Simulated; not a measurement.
# Al2O2Be2, a composed functional: a self-consistent calculation at fixed positions

Program: an electronic-structure code (development build), plane waves with its own PAW datasets. The cell is a known structure type with other elements put in, at an estimated volume, with no exact symmetry. It was generated, and needn't be a real material.

## Input

Lengths are in Å, energies in eV and positions fractional. Keys for the starting density, mixing and convergence are left out.

```yaml
crystal:
  lattice:
    - [3.1313801, 0.02099433, 0.01557166]
    - [0.0209363, 3.11596851, 0.02404683]
    - [0.03299424, 0.05109014, 6.76513143]
  atoms:
    - { symbol: Al, position: [0.055139, 0.53743, 0.078808] }
    - { symbol: Al, position: [0.473831, 0.039469, 0.907358] }
    - { symbol: O, position: [0.026243, 0.954665, 0.898278] }
    - { symbol: O, position: [0.507382, 0.484382, 0.057992] }
    - { symbol: Be, position: [0.916791, 0.964895, 0.300034] }
    - { symbol: Be, position: [0.516798, 0.47265, 0.693415] }
kpoints:
  mp_grid: { grid: [6, 6, 3], shift: [0.5, 0.5, 0.0] }
magnetization:
  spin_polarized: false
scf:
  occupations: { method: fermi_dirac }
  lower_state_search: "off"
hamiltonian:
  pseudopotentials: { kind: paw }
  xc:
    exchange: { pbe: { weight: 1.0, kappa: 1.128, mu: 0.1468 } }
    correlation: pbe
basis:
  ecutwfc: 420
```

## Result

- Free energy: -2349.4467 eV per cell, -391.5745 eV per atom (its zero depends on the PAW datasets)
- Energy extrapolated to zero smearing: -2349.3991 eV per cell
- Valence electrons: 22
- k-points at the start of the run: 54
- Spin: not polarised

Electrons near each atom are the smooth valence density's integral over a sphere (radii in Å: Al 1.40, O 0.95, Be 1.31). The spheres may overlap, only waves up to 11 Å⁻¹ are summed, and the values aren't ionic charges.

| Atom | Electrons |
|---|---|
| Al 1 | 6.19 |
| Al 2 | 6.44 |
| O 3 | 6.16 |
| O 4 | 6.21 |
| Be 5 | 1.67 |
| Be 6 | 1.74 |

Long-wave Fourier components of the smooth valence density, as its integral over the cell times exp(-iG·r), in electrons:

| h k l | d, Å | Re | Im |
|---|---|---|---|
| 0 0 1 | 6.764 | 12.4 | 1.48 |
| 0 0 2 | 3.382 | 4.26 | 1.38 |
| 1 0 0 | 3.131 | -0.15 | -0.65 |
| 0 1 0 | 3.115 | -0.13 | 0.82 |
| 1 0 1 | 2.852 | 0.04 | 1.90 |
| 0 1 1 | 2.846 | -1.19 | 4.39 |
| 1 0 -1 | 2.831 | -1.14 | -3.34 |
| 0 1 -1 | 2.814 | -0.16 | -3.17 |
| 0 1 2 | 2.309 | -2.89 | 5.92 |
| 1 0 2 | 2.309 | -0.97 | 5.56 |
| 1 0 -2 | 2.287 | -2.37 | -5.86 |
| 0 1 -2 | 2.274 | -0.58 | -5.60 |
| 0 0 3 | 2.255 | 0.42 | 0.20 |
| 1 1 0 | 2.223 | 7.35 | 0.80 |

This state isn't known to be the ground state.
